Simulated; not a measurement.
# MgB2, r2SCAN: a self-consistent calculation at fixed positions

Program: an electronic-structure code (development build), plane waves with its own PAW datasets. The cell is strained, with displaced atoms. It was generated, and needn't be a real material.

## Input

Lengths are in Å, energies in eV and positions fractional. Keys for the starting density, mixing and convergence are left out.

```yaml
crystal:
  lattice:
    - [3.165306, -0.087829, 0.001231]
    - [-1.658715, 2.811782, 0.036692]
    - [0.001406, 0.049195, 3.490406]
  atoms:
    - { symbol: Mg, position: [0.972739, 0.013536, 0.992277] }
    - { symbol: B, position: [0.334581, 0.665362, 0.4937] }
    - { symbol: B, position: [0.664834, 0.34545, 0.500526] }
kpoints:
  mp_grid: { grid: [7, 6, 5], shift: [0.5, 0.0, 0.5] }
magnetization:
  spin_polarized: false
scf:
  occupations: { method: fermi_dirac }
  lower_state_search: "off"
hamiltonian:
  pseudopotentials: { kind: paw }
  xc: r2scan
basis:
  ecutwfc: 500
```

## Result

- Free energy: -2239.8512 eV per cell, -746.6171 eV per atom (its zero depends on the PAW datasets)
- Energy extrapolated to zero smearing: -2239.8400 eV per cell
- Valence electrons: 16
- k-points at the start of the run: 106
- Spin: not polarised

Electrons near each atom are the smooth valence density's integral over a sphere (radii in Å: Mg 1.40, B 1.15). The spheres may overlap, only waves up to 11 Å⁻¹ are summed, and the values aren't ionic charges.

| Atom | Electrons |
|---|---|
| Mg 1 | 9.22 |
| B 2 | 3.06 |
| B 3 | 3.05 |

Long-wave Fourier components of the smooth valence density, as its integral over the cell times exp(-iG·r), in electrons:

| h k l | d, Å | Re | Im |
|---|---|---|---|
| 0 0 1 | 3.489 | 4.03 | 0.31 |
| 1 -1 0 | 2.812 | 5.51 | 1.72 |
| 0 1 0 | 2.764 | 5.46 | -0.54 |
| 1 0 0 | 2.681 | 5.47 | 1.15 |
| 1 -1 -1 | 2.203 | 6.57 | 1.27 |
| 0 1 1 | 2.196 | 6.87 | -0.24 |
| 1 -1 1 | 2.176 | 6.41 | 1.85 |
| 1 0 1 | 2.142 | 6.46 | 1.32 |
| 0 1 -1 | 2.138 | 6.60 | -0.83 |
| 1 0 -1 | 2.111 | 6.52 | 0.72 |
| 0 0 2 | 1.745 | 5.74 | 0.52 |
| 1 -2 0 | 1.632 | 4.80 | 1.67 |
| 2 -1 0 | 1.581 | 4.40 | 2.00 |
| 1 1 0 | 1.555 | 4.77 | 0.41 |

This state isn't known to be the ground state.
